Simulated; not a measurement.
# Ga2Ba2Ge2, r2SCAN: a self-consistent calculation at fixed positions

Program: an electronic-structure code (development build), plane waves with its own PAW datasets. The cell is a known structure type with other elements put in, at an estimated volume. It was generated, and needn't be a real material.

## Input

Lengths are in Å, energies in eV and positions fractional. Keys for the starting density, mixing and convergence are left out.

```yaml
crystal:
  lattice:
    - [4.531878, 0.0, 0.0]
    - [0.0, 4.531878, 0.0]
    - [0.0, 0.0, 7.976105]
  atoms:
    - { symbol: Ga, position: [0.0, 0.0, 0.0] }
    - { symbol: Ga, position: [0.5, 0.5, 0.0] }
    - { symbol: Ba, position: [0.5, 0.0, 0.668] }
    - { symbol: Ba, position: [0.0, 0.5, 0.332] }
    - { symbol: Ge, position: [0.5, 0.0, 0.1905] }
    - { symbol: Ge, position: [0.0, 0.5, 0.8095] }
kpoints:
  mp_grid: { grid: [4, 4, 3], shift: [0.0, 0.0, 0.0] }
magnetization:
  spin_polarized: false
scf:
  occupations: { method: fermi_dirac, width: 0.0297 }
  lower_state_search: "off"
hamiltonian:
  pseudopotentials: { kind: paw }
  xc: r2scan
basis:
  ecutwfc: 500
```

## Result

- Free energy: -28117.9359 eV per cell, -4686.3226 eV per atom (its zero depends on the PAW datasets)
- Energy extrapolated to zero smearing: -28117.9234 eV per cell
- Valence electrons: 74
- k-points at the start of the run: 12
- Spin: not polarised

Electrons near each atom are the smooth valence density's integral over a sphere (radii in Å: Ga 1.40, Ba 1.40, Ge 1.40). The spheres may overlap, only waves up to 11 Å⁻¹ are summed, and the values aren't ionic charges.

| Atom | Electrons |
|---|---|
| Ga 1 | 11.94 |
| Ga 2 | 11.94 |
| Ba 3 | 7.34 |
| Ba 4 | 7.34 |
| Ge 5 | 12.89 |
| Ge 6 | 12.89 |

Long-wave Fourier components of the smooth valence density, as the integral over the cell of the density times exp(-iG·r), in electrons:

| h k l | d, Å | Re | Im |
|---|---|---|---|
| 0 0 1 | 7.976 | 25.9 | 0.00 |
| 0 0 2 | 3.988 | -1.24 | 0.00 |
| 0 1 1 | 3.940 | 0.00 | -11.9 |
| 0 1 -1 | 3.940 | 0.00 | 11.9 |
| 1 0 1 | 3.940 | 0.00 | 11.9 |
| 1 0 -1 | 3.940 | 0.00 | -11.9 |
| 1 1 0 | 3.204 | -8.90 | 0.00 |
| 1 -1 0 | 3.204 | -8.90 | 0.00 |
| 0 1 2 | 2.994 | 0.00 | -18.9 |
| 0 1 -2 | 2.994 | 0.00 | 18.9 |
| 1 0 2 | 2.994 | 0.00 | 18.9 |
| 1 0 -2 | 2.994 | 0.00 | -18.9 |
| 1 1 1 | 2.974 | 14.5 | 0.00 |
| 1 1 -1 | 2.974 | 14.5 | 0.00 |

This state isn't known to be the ground state.
